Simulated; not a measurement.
# P8S2Cd2, r2SCAN with spin-orbit coupling: a self-consistent calculation at fixed positions

Program: an electronic-structure code (development build), plane waves with its own PAW datasets. The cell is a known structure type with other elements put in, at an estimated volume. It was generated, and needn't be a real material.

## Input

Lengths are in Å, energies in eV and positions fractional. Keys for the starting density, mixing and convergence are left out.

```yaml
crystal:
  lattice:
    - [5.487431, 0.0, 0.0]
    - [0.0, 5.511842, 0.0]
    - [0.0, 0.0, 7.659417]
  atoms:
    - { symbol: P, position: [0.36, 0.6703, 0.0] }
    - { symbol: P, position: [0.64, 0.1703, 0.5] }
    - { symbol: S, position: [0.6657, 0.7306, 0.0] }
    - { symbol: S, position: [0.3343, 0.2306, 0.5] }
    - { symbol: P, position: [0.7009, 0.0421, 0.0] }
    - { symbol: P, position: [0.2991, 0.5421, 0.5] }
    - { symbol: Cd, position: [0.14161, 0.25, 0.0] }
    - { symbol: Cd, position: [0.85839, 0.75, 0.5] }
    - { symbol: P, position: [0.8052, 0.6013, 0.1798] }
    - { symbol: P, position: [0.8052, 0.6013, 0.8202] }
    - { symbol: P, position: [0.1948, 0.1013, 0.6798] }
    - { symbol: P, position: [0.1948, 0.1013, 0.3202] }
kpoints:
  mp_grid: { grid: [4, 3, 3], shift: [0.0, 0.5, 0.0] }
magnetization:
  noncollinear: true
  spin_orbit: true
scf:
  occupations: { method: fermi_dirac }
hamiltonian:
  pseudopotentials: { kind: paw_fr }
  xc: r2scan
basis:
  ecutwfc: 500
```

## Result

- Free energy: -24376.8772 eV per cell, -2031.4064 eV per atom (its zero depends on the PAW datasets)
- Energy extrapolated to zero smearing: -24376.8043 eV per cell
- Valence electrons: 92
- k-points at the start of the run: 12
- Spin: spinor wavefunctions, with every site's spin moment under 0.01 μB

Electrons near each atom are the smooth valence density's integral over a sphere (radii in Å: P 1.39, S 1.32, Cd 1.40). The spheres may overlap, only waves up to 11 Å⁻¹ are summed, and the values aren't ionic charges.

| Atom | Electrons |
|---|---|
| P 1 | 5.24 |
| P 2 | 5.24 |
| S 3 | 8.16 |
| S 4 | 8.16 |
| P 5 | 5.19 |
| P 6 | 5.19 |
| Cd 7 | 18.75 |
| Cd 8 | 18.75 |
| P 9 | 5.21 |
| P 10 | 5.21 |
| P 11 | 5.21 |
| P 12 | 5.21 |

Long-wave Fourier components of the smooth valence density, as its integral over the cell times exp(-iG·r), in electrons:

| h k l | d, Å | Re | Im |
|---|---|---|---|
| 1 0 0 | 5.487 | 15.2 | 0.00 |
| 0 1 1 | 4.474 | -2.25 | -17.5 |
| 0 1 -1 | 4.474 | -2.25 | -17.5 |
| 1 0 1 | 4.461 | 0.00 | -12.1 |
| 1 0 -1 | 4.461 | 0.00 | -12.1 |
| 1 1 0 | 3.889 | -31.3 | -1.90 |
| 1 -1 0 | 3.889 | 31.3 | -1.90 |
| 0 0 2 | 3.830 | 41.8 | 0.00 |
| 1 1 1 | 3.467 | -0.63 | -23.1 |
| 1 1 -1 | 3.467 | -0.63 | -23.1 |
| 1 -1 1 | 3.467 | -0.63 | 23.1 |
| 1 -1 -1 | 3.467 | -0.63 | 23.1 |
| 1 0 2 | 3.140 | 9.27 | 0.00 |
| 1 0 -2 | 3.140 | 9.27 | 0.00 |

This state isn't known to be the ground state.
